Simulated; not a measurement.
# Cr4O2, r2SCAN: a self-consistent calculation at fixed positions

Program: an electronic-structure code (development build), plane waves with its own PAW datasets. The cell is a known structure type with other elements put in, then strained and with its atoms displaced. It was generated, and needn't be a real material.

## Input

Lengths are in Å, energies in eV and positions fractional. Keys for the starting density, mixing and convergence are left out.

```yaml
crystal:
  lattice:
    - [4.666769, -0.030844, 0.036338]
    - [-0.030844, 4.708977, 0.062229]
    - [0.024099, 0.041269, 3.084264]
  atoms:
    - { symbol: Cr, position: [0.268799, 0.281919, 0.034993], spin: 3.0 }
    - { symbol: Cr, position: [0.15644, 0.820491, 0.540015], spin: -3.0 }
    - { symbol: Cr, position: [0.707777, 0.72522, 0.983084], spin: 3.0 }
    - { symbol: Cr, position: [0.788031, 0.202718, 0.503489], spin: -3.0 }
    - { symbol: O, position: [0.008491, 0.999323, 0.023915], spin: 0.0 }
    - { symbol: O, position: [0.48479, 0.464979, 0.455444], spin: 0.0 }
kpoints:
  mp_grid: { grid: [4, 4, 6], shift: [0.5, 0.0, 0.5] }
magnetization:
  spin_polarized: true
scf:
  occupations: { method: fermi_dirac }
hamiltonian:
  pseudopotentials: { kind: paw }
  xc: r2scan
basis:
  ecutwfc: 500
```

## Result

- Free energy: -14666.4791 eV per cell, -2444.4132 eV per atom (its zero depends on the PAW datasets)
- Energy extrapolated to zero smearing: -14666.4205 eV per cell
- Valence electrons: 68
- k-points at the start of the run: 48
- Spin: collinear
- Total spin moment of the cell: about 0.0 μB

Electrons near each atom are the smooth valence density's integral over a sphere (radii in Å: Cr 1.40, O 0.95). The spheres may overlap, only waves up to 11 Å⁻¹ are summed, and the values aren't ionic charges. The spin moments are the program's own, from other spheres that don't overlap.

| Atom | Electrons | Spin moment, μB |
|---|---|---|
| Cr 1 | 14.16 | 2.28 |
| Cr 2 | 13.97 | -2.44 |
| Cr 3 | 13.61 | 2.62 |
| Cr 4 | 13.80 | -2.53 |
| O 5 | 6.03 | 0.01 |
| O 6 | 5.83 | 0.01 |

Long-wave Fourier components of the smooth valence density, as its integral over the cell times exp(-iG·r), in electrons:

| h k l | d, Å | Re | Im |
|---|---|---|---|
| 0 1 0 | 4.707 | 4.40 | -1.65 |
| 1 0 0 | 4.666 | 4.80 | 0.55 |
| 1 -1 0 | 3.337 | 15.3 | -2.45 |
| 1 1 0 | 3.292 | 9.93 | 2.30 |
| 0 0 1 | 3.083 | 0.00 | -0.37 |
| 0 1 1 | 2.611 | -6.06 | 3.45 |
| 1 0 1 | 2.591 | -3.28 | 0.38 |
| 1 0 -1 | 2.554 | -0.72 | -3.01 |
| 0 1 -1 | 2.548 | 3.39 | 0.06 |
| 0 2 0 | 2.354 | -19.0 | 3.96 |
| 2 0 0 | 2.333 | -16.9 | -5.37 |
| 1 1 1 | 2.285 | -27.8 | -2.08 |
| 1 -1 -1 | 2.273 | 23.7 | 7.61 |
| 1 -1 1 | 2.256 | 26.5 | 0.60 |

This state isn't known to be the ground state.
